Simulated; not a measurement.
# Cu2Se2, r2SCAN +U: a self-consistent calculation at fixed positions

Program: an electronic-structure code (development build), plane waves with its own PAW datasets. The cell is a known structure type with other elements put in, at an estimated volume. It was generated, and needn't be a real material.

## Input

Lengths are in Å, energies in eV and positions fractional. Keys for the starting density, mixing and convergence are left out.

```yaml
crystal:
  lattice:
    - [5.38831427, 2.69415713, 2.69415713]
    - [2.69415713, 5.38831427, 2.69415713]
    - [2.69415713, 2.69415713, 5.38831427]
  atoms:
    - { symbol: Cu, position: [0.0, 0.0, 0.0], spin: 1.0 }
    - { symbol: Cu, position: [0.5, 0.5, 0.5], spin: 1.0 }
    - { symbol: Se, position: [0.25, 0.25, 0.25] }
    - { symbol: Se, position: [0.75, 0.75, 0.75] }
kpoints:
  mp_grid: { grid: [6, 6, 6], shift: [0.5, 0.5, 0.5] }
magnetization:
  spin_polarized: true
scf:
  occupations: { method: fermi_dirac, width: 0.0647 }
hamiltonian:
  pseudopotentials: { kind: paw }
  xc: r2scan
  hubbard:
    projectors: all-electron-ortho-atomic
    sites: [{ species: Cu, l: d, u_eff: 1.67 }]
basis:
  ecutwfc: 500
```

## Result

- Free energy: -24218.2531 eV per cell, -6054.5633 eV per atom (its zero depends on the PAW datasets)
- Energy extrapolated to zero smearing: -24218.2339 eV per cell
- Valence electrons: 70
- k-points at the start of the run: 28
- Spin: collinear, with every site's spin moment under 0.01 μB

Electrons near each atom are the smooth valence density's integral over a sphere (radii in Å: Cu 1.40, Se 1.40). The spheres may overlap, only waves up to 11 Å⁻¹ are summed, and the values aren't ionic charges.

| Atom | Electrons |
|---|---|
| Cu 1 | 18.29 |
| Cu 2 | 18.29 |
| Se 3 | 15.00 |
| Se 4 | 15.00 |

Long-wave Fourier components of the smooth valence density, as the integral over the cell of the density times exp(-iG·r), in electrons:

| h k l | d, Å | Re | Im |
|---|---|---|---|
| 0 1 1 | 3.111 | 7.35 | 0.00 |
| 1 0 1 | 3.111 | 7.35 | 0.00 |
| 1 1 0 | 3.111 | 7.35 | 0.00 |
| 2 2 2 | 3.111 | 7.31 | 0.00 |
| 1 2 1 | 2.694 | 47.7 | 0.00 |
| 1 1 2 | 2.694 | 47.7 | 0.00 |
| 2 1 1 | 2.694 | 47.7 | 0.00 |
| 0 1 -1 | 1.905 | 36.8 | 0.00 |
| 1 0 -1 | 1.905 | 36.8 | 0.00 |
| 1 -1 0 | 1.905 | 36.8 | 0.00 |
| 3 2 3 | 1.905 | 36.8 | 0.00 |
| 2 3 3 | 1.905 | 36.8 | 0.00 |
| 3 3 2 | 1.905 | 36.8 | 0.00 |
| 2 0 0 | 1.625 | 6.64 | 0.00 |

This state isn't known to be the ground state.
